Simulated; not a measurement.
# V2F4, PBE +U: a self-consistent calculation at fixed positions

Program: an electronic-structure code (development build), plane waves with its own PAW datasets. The cell is a known structure type with other elements put in, at an estimated volume. It was generated, and needn't be a real material.

## Input

Lengths are in Å, energies in eV and positions fractional. Keys for the starting density, mixing and convergence are left out.

```yaml
crystal:
  lattice:
    - [4.88448418, 0.0, 0.0]
    - [0.0, 4.88448418, 0.0]
    - [0.0, 0.0, 3.21082386]
  atoms:
    - { symbol: V, position: [0.0, 0.0, 0.0], spin: 3.0 }
    - { symbol: V, position: [0.5, 0.5, 0.5], spin: 3.0 }
    - { symbol: F, position: [0.304, 0.304, 0.0] }
    - { symbol: F, position: [0.696, 0.696, 0.0] }
    - { symbol: F, position: [0.804, 0.196, 0.5] }
    - { symbol: F, position: [0.196, 0.804, 0.5] }
kpoints:
  mp_grid: { grid: [4, 4, 6], shift: [0.5, 0.5, 0.0] }
magnetization:
  spin_polarized: true
scf:
  occupations: { method: gaussian, width: 0.042 }
  lower_state_search: full
hamiltonian:
  pseudopotentials: { kind: paw }
  xc: pbe
  hubbard:
    projectors: all-electron-ortho-atomic
    sites: [{ species: V, l: d, u_eff: 6.2 }]
basis:
  ecutwfc: 420
```

## Result

- Free energy: -9059.0317 eV per cell, -1509.8386 eV per atom (its zero depends on the PAW datasets)
- Energy extrapolated to zero smearing: -9059.0317 eV per cell
- Valence electrons: 54
- k-points at the start of the run: 48 (the crystal's symmetry wasn't imposed)
- Spin: collinear
- Total spin moment of the cell: about 0.0 μB

Electrons near each atom are the smooth valence density's integral over a sphere (radii in Å: V 1.40, F 0.96). The spheres may overlap, only waves up to 11 Å⁻¹ are summed, and the values aren't ionic charges. The spin moments are the program's own, from other spheres that don't overlap.

| Atom | Electrons | Spin moment, μB |
|---|---|---|
| V 1 | 12.12 | -2.29 |
| V 2 | 12.12 | 2.29 |
| F 3 | 6.77 | 0.01 |
| F 4 | 6.77 | 0.01 |
| F 5 | 6.77 | -0.01 |
| F 6 | 6.77 | -0.01 |

Long-wave Fourier components of the smooth valence density, as its integral over the cell times exp(-iG·r), in electrons:

| h k l | d, Å | Re | Im |
|---|---|---|---|
| 1 1 0 | 3.454 | 20.7 | 0.00 |
| 1 -1 0 | 3.454 | 20.7 | 0.00 |
| 0 1 1 | 2.683 | 8.58 | 0.00 |
| 0 1 -1 | 2.683 | 8.58 | 0.00 |
| 1 0 1 | 2.683 | 8.58 | 0.00 |
| 1 0 -1 | 2.683 | 8.58 | 0.00 |
| 0 2 0 | 2.442 | -0.64 | 0.00 |
| 2 0 0 | 2.442 | -0.64 | 0.00 |
| 1 1 1 | 2.352 | -16.6 | 0.00 |
| 1 1 -1 | 2.352 | -16.6 | 0.00 |
| 1 -1 1 | 2.352 | 16.6 | 0.00 |
| 1 -1 -1 | 2.352 | 16.6 | 0.00 |
| 1 2 0 | 2.184 | 10.4 | 0.00 |
| 1 -2 0 | 2.184 | -10.4 | 0.00 |

This state isn't known to be the ground state.
